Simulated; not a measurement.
# COH3, r2SCAN: a self-consistent calculation at fixed positions

Program: an electronic-structure code (development build), plane waves with its own PAW datasets. The system is an isolated atom, molecule or cluster in a periodic box.

## Input

Lengths are in Å, energies in eV and positions fractional. Keys for the starting density, mixing and convergence are left out.

```yaml
crystal:
  lattice:
    - [10.495484, 0.0, 0.0]
    - [0.0, 10.179783, 0.0]
    - [0.0, 0.0, 9.876407]
  atoms:
    - { symbol: C, position: [0.522812835, 0.513049421, 0.459460992], spin: 1.0 }
    - { symbol: O, position: [0.477589836, 0.590648622, 0.565949491] }
    - { symbol: H, position: [0.531456803, 0.409351378, 0.493914211] }
    - { symbol: H, position: [0.611481315, 0.543069878, 0.423290265] }
    - { symbol: H, position: [0.388518685, 0.583077355, 0.576709735] }
kpoints:
  mp_grid: { grid: [1, 1, 1], shift: [0.0, 0.0, 0.0] }
magnetization:
  spin_polarized: true
scf:
  occupations: { method: cold, width: 0.0873 }
hamiltonian:
  pseudopotentials: { kind: paw }
  xc: r2scan
basis:
  ecutwfc: 500
```

## Result

- Free energy: -865.6578 eV per cell, -173.1316 eV per atom (its zero depends on the PAW datasets)
- Energy extrapolated to zero smearing: -865.6578 eV per cell
- Valence electrons: 13
- k-points at the start of the run: 1
- Spin: collinear
- Total spin moment of the cell: about 1.0 μB

Electrons near each atom are the smooth valence density's integral over a sphere (radii in Å: C 1.06, O 0.95, H 0.66). The spheres may overlap, only waves up to 11 Å⁻¹ are summed, and the values aren't ionic charges. The spin moments are the program's own, from other spheres that don't overlap.

| Atom | Electrons | Spin moment, μB |
|---|---|---|
| C 1 | 4.45 | 0.16 |
| O 2 | 6.00 | 0.05 |
| H 3 | 0.86 | 0.01 |
| H 4 | 0.95 | 0.00 |
| H 5 | 1.11 | 0.01 |

Long-wave Fourier components of the smooth valence density, as its integral over the cell times exp(-iG·r), in electrons:

| h k l | d, Å | Re | Im |
|---|---|---|---|
| 1 0 0 | 10.495 | -12.1 | -0.01 |
| 0 1 0 | 10.180 | -11.2 | 3.72 |
| 0 0 1 | 9.876 | -11.6 | 1.35 |
| 1 1 0 | 7.307 | 11.0 | -3.59 |
| 1 -1 0 | 7.307 | 9.85 | 3.34 |
| 1 0 1 | 7.193 | 11.7 | -1.36 |
| 1 0 -1 | 7.193 | 9.90 | 1.32 |
| 0 1 1 | 7.088 | 8.73 | -4.16 |
| 0 1 -1 | 7.088 | 11.3 | -2.32 |
| 1 1 1 | 5.874 | -9.35 | 4.42 |
| 1 1 -1 | 5.874 | -10.3 | 1.88 |
| 1 -1 1 | 5.874 | -10.8 | -2.28 |
| 1 -1 -1 | 5.874 | -6.78 | -3.48 |
| 2 0 0 | 5.248 | 9.70 | 0.15 |

This state isn't known to be the ground state.
